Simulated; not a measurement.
# Cu4Ge4Er2, r2SCAN: a self-consistent calculation at fixed positions

Program: an electronic-structure code (development build), plane waves with its own PAW datasets. The cell is a crystal's, with a point defect. It was generated, and needn't be a real material.

## Input

Lengths are in Å, energies in eV and positions fractional. Keys for the starting density, mixing and convergence are left out.

```yaml
crystal:
  lattice:
    - [-0.038132, 0.014144, 4.130002]
    - [-0.101272, -6.473099, -0.022497]
    - [6.832753, 3.335189, -2.117065]
  atoms:
    - { symbol: Cu, position: [0.305669, 0.143961, 0.656229] }
    - { symbol: Cu, position: [0.642997, 0.862395, 0.336393] }
    - { symbol: Cu, position: [0.332225, 0.515135, 0.651673] }
    - { symbol: Cu, position: [0.668508, 0.492121, 0.344057] }
    - { symbol: Ge, position: [0.512301, 0.820588, 0.006565] }
    - { symbol: Ge, position: [0.490402, 0.193191, 0.001033] }
    - { symbol: Ge, position: [0.202037, 0.7108, 0.418594] }
    - { symbol: Ge, position: [0.788422, 0.290326, 0.578349] }
    - { symbol: Er, position: [0.140193, 0.124987, 0.267462] }
    - { symbol: Er, position: [0.855513, 0.871326, 0.733931] }
kpoints:
  mp_grid: { grid: [5, 3, 3], shift: [0.5, 0.5, 0.5] }
magnetization:
  spin_polarized: false
scf:
  occupations: { method: fermi_dirac, width: 0.0882 }
  lower_state_search: standard
hamiltonian:
  pseudopotentials: { kind: paw }
  xc: r2scan
basis:
  ecutwfc: 500
```

## Result

- Free energy: -67932.1815 eV per cell, -6793.2181 eV per atom (its zero depends on the PAW datasets)
- Energy extrapolated to zero smearing: -67931.8362 eV per cell
- Valence electrons: 176
- k-points at the start of the run: 23
- Spin: not polarised

Electrons near each atom are the smooth valence density's integral over a sphere (radii in Å: Cu 1.40, Ge 1.40, Er 1.40). The spheres may overlap, only waves up to 11 Å⁻¹ are summed, and the values aren't ionic charges.

| Atom | Electrons |
|---|---|
| Cu 1 | 18.81 |
| Cu 2 | 18.85 |
| Cu 3 | 18.82 |
| Cu 4 | 18.83 |
| Ge 5 | 13.09 |
| Ge 6 | 13.05 |
| Ge 7 | 13.16 |
| Ge 8 | 13.17 |
| Er 9 | 20.07 |
| Er 10 | 20.07 |

Long-wave Fourier components of the smooth valence density, as its integral over the cell times exp(-iG·r), in electrons:

| h k l | d, Å | Re | Im |
|---|---|---|---|
| 0 0 1 | 6.760 | -40.5 | -1.53 |
| 0 1 -1 | 5.909 | 14.8 | 1.01 |
| 0 1 0 | 5.766 | 17.6 | 0.27 |
| 1 0 -1 | 3.970 | -22.5 | -1.70 |
| 1 0 0 | 3.929 | -26.5 | -1.86 |
| 0 1 -2 | 3.754 | 17.8 | -2.22 |
| 0 1 1 | 3.645 | 23.6 | -0.80 |
| 1 -1 0 | 3.493 | 28.1 | 1.43 |
| 1 1 -1 | 3.469 | 24.6 | 1.78 |
| 0 0 2 | 3.380 | -22.5 | -1.40 |
| 0 2 -1 | 3.235 | -5.77 | 4.00 |
| 1 1 -2 | 3.128 | -5.40 | 3.22 |
| 1 -1 1 | 3.104 | -7.14 | 3.27 |
| 1 -1 -1 | 3.102 | -3.41 | -4.47 |

This state isn't known to be the ground state.
